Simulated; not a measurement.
# V2F6Na2, PBE +U: a self-consistent calculation at fixed positions

Program: an electronic-structure code (development build), plane waves with its own PAW datasets. The cell is a known structure type with other elements put in, at an estimated volume. It was generated, and needn't be a real material.

## Input

Lengths are in Å, energies in eV and positions fractional. Keys for the starting density, mixing and convergence are left out.

```yaml
crystal:
  lattice:
    - [4.10328233, 0.0, 0.0]
    - [0.0, 4.10328233, 0.0]
    - [0.0, 0.0, 8.20656467]
  atoms:
    - { symbol: V, position: [0.0, 0.0, 0.0], spin: 2.0 }
    - { symbol: V, position: [0.0, 0.0, 0.5], spin: -2.0 }
    - { symbol: F, position: [0.5, 0.0, 0.0] }
    - { symbol: F, position: [0.5, 0.0, 0.5] }
    - { symbol: F, position: [0.0, 0.5, 0.0] }
    - { symbol: F, position: [0.0, 0.5, 0.5] }
    - { symbol: F, position: [0.0, 0.0, 0.25] }
    - { symbol: F, position: [0.0, 0.0, 0.75] }
    - { symbol: Na, position: [0.5, 0.5, 0.25] }
    - { symbol: Na, position: [0.5, 0.5, 0.75] }
kpoints:
  mp_grid: { grid: [5, 5, 3], shift: [0.0, 0.0, 0.5] }
magnetization:
  spin_polarized: true
scf:
  occupations: { method: gaussian, width: 0.0182 }
hamiltonian:
  pseudopotentials: { kind: paw }
  xc: pbe
  hubbard:
    sites: [{ species: V, l: d, u_eff: 6.71 }]
    projectors: all-electron-ortho-atomic
basis:
  ecutwfc: 420
```

## Result

- Free energy: -13652.8562 eV per cell, -1365.2856 eV per atom (its zero depends on the PAW datasets)
- Energy extrapolated to zero smearing: -13652.8562 eV per cell
- Valence electrons: 86
- k-points at the start of the run: 12
- Spin: collinear
- Total spin moment of the cell: about 0.0 μB

Electrons near each atom are the smooth valence density's integral over a sphere (radii in Å: V 1.40, F 0.96, Na 1.40). The spheres may overlap, only waves up to 11 Å⁻¹ are summed, and the values aren't ionic charges. The spin moments are the program's own, from other spheres that don't overlap.

| Atom | Electrons | Spin moment, μB |
|---|---|---|
| V 1 | 12.37 | 2.25 |
| V 2 | 12.37 | -2.25 |
| F 3 | 6.76 | 0.02 |
| F 4 | 6.76 | -0.02 |
| F 5 | 6.76 | 0.02 |
| F 6 | 6.76 | -0.02 |
| F 7 | 6.76 | 0.00 |
| F 8 | 6.76 | 0.00 |
| Na 9 | 8.08 | 0.00 |
| Na 10 | 8.08 | 0.00 |

Long-wave Fourier components of the smooth valence density, as its integral over the cell times exp(-iG·r), in electrons:

| h k l | d, Å | Re | Im |
|---|---|---|---|
| 0 0 2 | 4.103 | 17.6 | 0.00 |
| 0 1 0 | 4.103 | 17.6 | 0.00 |
| 1 0 0 | 4.103 | 17.6 | 0.00 |
| 0 1 2 | 2.901 | 18.5 | 0.00 |
| 0 1 -2 | 2.901 | 18.5 | 0.00 |
| 1 0 2 | 2.901 | 18.5 | 0.00 |
| 1 0 -2 | 2.901 | 18.5 | 0.00 |
| 1 1 0 | 2.901 | 18.5 | 0.00 |
| 1 -1 0 | 2.901 | 18.5 | 0.00 |
| 1 1 2 | 2.369 | -26.2 | 0.00 |
| 1 1 -2 | 2.369 | -26.2 | 0.00 |
| 1 -1 2 | 2.369 | -26.2 | 0.00 |
| 1 -1 -2 | 2.369 | -26.2 | 0.00 |
| 0 0 4 | 2.052 | 47.5 | 0.00 |

This state isn't known to be the ground state.
